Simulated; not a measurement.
# Te4Au2I2, a composed functional: a self-consistent calculation at fixed positions

Program: an electronic-structure code (development build), plane waves with its own PAW datasets. The cell is strained, with displaced atoms. It was generated, and needn't be a real material.

## Input

Lengths are in Å, energies in eV and positions fractional. Keys for the starting density, mixing and convergence are left out.

```yaml
crystal:
  lattice:
    - [3.978662, 0.013961, 0.108207]
    - [0.043297, 12.35142, -0.067092]
    - [0.126481, -0.025287, 4.664606]
  atoms:
    - { symbol: Te, position: [0.499838, 0.087891, 0.201726] }
    - { symbol: Te, position: [0.493846, 0.418189, 0.189019] }
    - { symbol: Te, position: [0.511632, 0.928463, 0.78647] }
    - { symbol: Te, position: [0.511709, 0.576714, 0.809156] }
    - { symbol: Au, position: [0.981336, 0.998947, 0.48485] }
    - { symbol: Au, position: [0.011104, 0.493754, 0.470214] }
    - { symbol: I, position: [0.013309, 0.247842, 0.729495] }
    - { symbol: I, position: [0.012746, 0.756751, 0.279202] }
kpoints:
  mp_grid: { grid: [5, 2, 4], shift: [0.5, 0.0, 0.5] }
magnetization:
  spin_polarized: false
scf:
  occupations: { method: fermi_dirac }
  lower_state_search: "off"
hamiltonian:
  pseudopotentials: { kind: paw }
  xc:
    exchange: { pbe: { weight: 1.0, kappa: 0.977, mu: 0.2531 } }
    correlation: { pbe: { weight: 1.0, beta: 0.0869 } }
basis:
  ecutwfc: 420
```

## Result

- Free energy: -69495.8943 eV per cell, -8686.9868 eV per atom (its zero depends on the PAW datasets)
- Energy extrapolated to zero smearing: -69495.8779 eV per cell
- Valence electrons: 136
- k-points at the start of the run: 20
- Spin: not polarised

Electrons near each atom are the smooth valence density's integral over a sphere (radii in Å: Te 1.40, Au 1.40, I 1.40). The spheres may overlap, only waves up to 11 Å⁻¹ are summed, and the values aren't ionic charges.

| Atom | Electrons |
|---|---|
| Te 1 | 14.12 |
| Te 2 | 14.22 |
| Te 3 | 14.17 |
| Te 4 | 14.09 |
| Au 5 | 18.10 |
| Au 6 | 18.06 |
| I 7 | 15.08 |
| I 8 | 15.07 |

Long-wave Fourier components of the smooth valence density, as its integral over the cell times exp(-iG·r), in electrons:

| h k l | d, Å | Re | Im |
|---|---|---|---|
| 0 1 0 | 12.351 | 0.86 | -2.42 |
| 0 2 0 | 6.175 | 33.4 | 1.35 |
| 0 0 1 | 4.659 | -18.8 | -3.89 |
| 0 1 -1 | 4.375 | -6.50 | -2.65 |
| 0 1 1 | 4.343 | 1.34 | 0.45 |
| 0 3 0 | 4.117 | -2.24 | -1.68 |
| 1 0 0 | 3.974 | 7.50 | -0.13 |
| 1 1 0 | 3.791 | -0.38 | 3.79 |
| 1 -1 0 | 3.775 | 1.68 | 2.04 |
| 0 2 -1 | 3.739 | -16.9 | -0.64 |
| 0 2 1 | 3.700 | -15.0 | -3.55 |
| 1 2 0 | 3.353 | -18.1 | 5.66 |
| 1 -2 0 | 3.331 | -18.9 | 0.52 |
| 1 0 1 | 3.108 | -40.8 | -3.50 |

This state isn't known to be the ground state.
